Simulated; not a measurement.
# MnSr7F16, LDA +U: a self-consistent calculation at fixed positions

Program: an electronic-structure code (development build), plane waves with its own PAW datasets. The cell is a crystal's, with a point defect. It was generated, and needn't be a real material.

## Input

Lengths are in Å, energies in eV and positions fractional. Keys for the starting density, mixing and convergence are left out.

```yaml
crystal:
  lattice:
    - [0.0, 5.84815249, 5.84815249]
    - [5.84815249, 0.0, 5.84815249]
    - [5.84815249, 5.84815249, 0.0]
  atoms:
    - { symbol: Mn, position: [0.0, 0.0, 0.0], spin: 4.0 }
    - { symbol: Sr, position: [0.0, 0.0, 0.5] }
    - { symbol: Sr, position: [0.0, 0.5, 0.0] }
    - { symbol: Sr, position: [0.0, 0.5, 0.5] }
    - { symbol: Sr, position: [0.5, 0.0, 0.0] }
    - { symbol: Sr, position: [0.5, 0.0, 0.5] }
    - { symbol: Sr, position: [0.5, 0.5, 0.0] }
    - { symbol: Sr, position: [0.5, 0.5, 0.5] }
    - { symbol: F, position: [0.126482929, 0.126482929, 0.126482929] }
    - { symbol: F, position: [0.126482929, 0.126482929, 0.620551212] }
    - { symbol: F, position: [0.126482929, 0.620551212, 0.126482929] }
    - { symbol: F, position: [0.125, 0.625, 0.625] }
    - { symbol: F, position: [0.620551212, 0.126482929, 0.126482929] }
    - { symbol: F, position: [0.625, 0.125, 0.625] }
    - { symbol: F, position: [0.625, 0.625, 0.125] }
    - { symbol: F, position: [0.625, 0.625, 0.625] }
    - { symbol: F, position: [0.375, 0.375, 0.375] }
    - { symbol: F, position: [0.375, 0.375, 0.875] }
    - { symbol: F, position: [0.375, 0.875, 0.375] }
    - { symbol: F, position: [0.379448788, 0.873517071, 0.873517071] }
    - { symbol: F, position: [0.875, 0.375, 0.375] }
    - { symbol: F, position: [0.873517071, 0.379448788, 0.873517071] }
    - { symbol: F, position: [0.873517071, 0.873517071, 0.379448788] }
    - { symbol: F, position: [0.873517071, 0.873517071, 0.873517071] }
kpoints:
  mp_grid: { grid: [3, 3, 3], shift: [0.0, 0.0, 0.0] }
magnetization:
  spin_polarized: true
scf:
  occupations: { method: fermi_dirac }
hamiltonian:
  pseudopotentials: { kind: paw }
  xc: lda
  hubbard:
    projectors: all-electron-ortho-atomic
    sites: [{ species: Mn, l: d, u_eff: 3.83 }]
basis:
  ecutwfc: 420
total_charge: 1
```

## Result

- Free energy: -40697.1467 eV per cell, -1695.7144 eV per atom (its zero depends on the PAW datasets)
- Energy extrapolated to zero smearing: -40696.9485 eV per cell
- Valence electrons: 196
- k-points at the start of the run: 4
- Spin: collinear
- Total spin moment of the cell: about 4.6 μB

Electrons near each atom are the smooth valence density's integral over a sphere (radii in Å: Mn 1.40, Sr 1.40, F 0.96). The spheres may overlap, only waves up to 11 Å⁻¹ are summed, and the values aren't ionic charges. The spin moments are the program's own, from other spheres that don't overlap.

| Atom | Electrons | Spin moment, μB |
|---|---|---|
| Mn 1 | 13.27 | 4.58 |
| Sr 2 | 8.03 | 0.00 |
| Sr 3 | 8.03 | 0.00 |
| Sr 4 | 8.03 | 0.00 |
| Sr 5 | 8.03 | 0.00 |
| Sr 6 | 8.03 | 0.00 |
| Sr 7 | 8.03 | 0.00 |
| Sr 8 | 8.02 | 0.00 |
| F 9 | 6.64 | -0.02 |
| F 10 | 6.64 | -0.02 |
| F 11 | 6.64 | -0.02 |
| F 12 | 6.66 | -0.01 |
| F 13 | 6.64 | -0.02 |
| F 14 | 6.66 | -0.01 |
| F 15 | 6.66 | -0.01 |
| F 16 | 6.66 | -0.01 |
| F 17 | 6.66 | -0.01 |
| F 18 | 6.66 | -0.01 |
| F 19 | 6.66 | -0.01 |
| F 20 | 6.64 | -0.02 |
| F 21 | 6.66 | -0.01 |
| F 22 | 6.64 | -0.02 |
| F 23 | 6.64 | -0.02 |
| F 24 | 6.64 | -0.02 |

Eigenvalues of the Hubbard occupation matrices (spin up; spin down):

- Mn 1 3d: 0.99 0.99 0.99 1.00 1.00; 0.01 0.01 0.03 0.03 0.03

Long-wave Fourier components of the smooth valence density, as its integral over the cell times exp(-iG·r), in electrons:

| h k l | d, Å | Re | Im |
|---|---|---|---|
| 0 0 1 | 6.753 | 4.70 | 0.00 |
| 0 1 0 | 6.753 | 4.70 | 0.00 |
| 1 0 0 | 6.753 | 4.70 | 0.00 |
| 1 1 1 | 6.753 | 4.70 | 0.00 |
| 0 1 1 | 5.848 | 4.32 | 0.00 |
| 1 0 1 | 5.848 | 4.32 | 0.00 |
| 1 1 0 | 5.848 | 4.32 | 0.00 |
| 0 1 -1 | 4.135 | 5.43 | 0.00 |
| 1 0 -1 | 4.135 | 5.43 | 0.00 |
| 1 1 2 | 4.135 | 5.43 | 0.00 |
| 1 2 1 | 4.135 | 5.43 | 0.00 |
| 1 -1 0 | 4.135 | 5.43 | 0.00 |
| 2 1 1 | 4.135 | 5.43 | 0.00 |
| 0 1 2 | 3.527 | 5.37 | 0.00 |

This state isn't known to be the ground state.
